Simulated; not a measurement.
# Ca2Nd2, PBE: a self-consistent calculation at fixed positions

Program: an electronic-structure code (development build), plane waves with its own PAW datasets. The cell is a known structure type with other elements put in, at an estimated volume. It was generated, and needn't be a real material.

## Input

Lengths are in Å, energies in eV and positions fractional. Keys for the starting density, mixing and convergence are left out.

```yaml
crystal:
  lattice:
    - [2.93959365, 2.93959365, 5.8791873]
    - [5.8791873, 2.93959365, 2.93959365]
    - [2.93959365, 5.8791873, 2.93959365]
  atoms:
    - { symbol: Ca, position: [0.25, 0.25, 0.25] }
    - { symbol: Ca, position: [0.75, 0.75, 0.75] }
    - { symbol: Nd, position: [0.0, 0.0, 0.0], spin: 3.0 }
    - { symbol: Nd, position: [0.5, 0.5, 0.5], spin: -3.0 }
kpoints:
  mp_grid: { grid: [5, 5, 5], shift: [0.5, 0.5, 0.5] }
magnetization:
  spin_polarized: true
scf:
  occupations: { method: fermi_dirac }
hamiltonian:
  pseudopotentials: { kind: paw }
  xc: pbe
basis:
  ecutwfc: 420
```

## Result

- Free energy: -18291.2565 eV per cell, -4572.8141 eV per atom (its zero depends on the PAW datasets)
- Energy extrapolated to zero smearing: -18291.0949 eV per cell
- Valence electrons: 48
- k-points at the start of the run: 19
- Spin: collinear
- Total spin moment of the cell: about 0.0 μB

Electrons near each atom are the smooth valence density's integral over a sphere (radii in Å: Ca 1.40, Nd 1.40). The spheres may overlap, only waves up to 11 Å⁻¹ are summed, and the values aren't ionic charges. The spin moments are the program's own, from other spheres that don't overlap.

| Atom | Electrons | Spin moment, μB |
|---|---|---|
| Ca 1 | 8.84 | 0.00 |
| Ca 2 | 8.84 | 0.00 |
| Nd 3 | 11.81 | 3.50 |
| Nd 4 | 11.81 | -3.50 |

Long-wave Fourier components of the smooth valence density, as its integral over the cell times exp(-iG·r), in electrons:

| h k l | d, Å | Re | Im |
|---|---|---|---|
| 0 1 1 | 3.394 | 2.80 | 0.00 |
| 1 0 1 | 3.394 | 2.80 | 0.00 |
| 1 1 0 | 3.394 | 2.80 | 0.00 |
| 2 2 2 | 3.394 | 2.82 | 0.00 |
| 2 1 1 | 2.940 | 23.5 | 0.00 |
| 1 1 2 | 2.940 | 23.5 | 0.00 |
| 1 2 1 | 2.940 | 23.5 | 0.00 |
| 1 0 -1 | 2.079 | 14.9 | 0.00 |
| 0 1 -1 | 2.079 | 14.9 | 0.00 |
| 1 -1 0 | 2.079 | 14.9 | 0.00 |
| 3 2 3 | 2.079 | 14.8 | 0.00 |
| 2 3 3 | 2.079 | 14.8 | 0.00 |
| 3 3 2 | 2.079 | 14.8 | 0.00 |
| 2 0 0 | 1.773 | -1.34 | 0.00 |

This state isn't known to be the ground state. An open f shell has many self-consistent states, and a run often ends in a higher one.
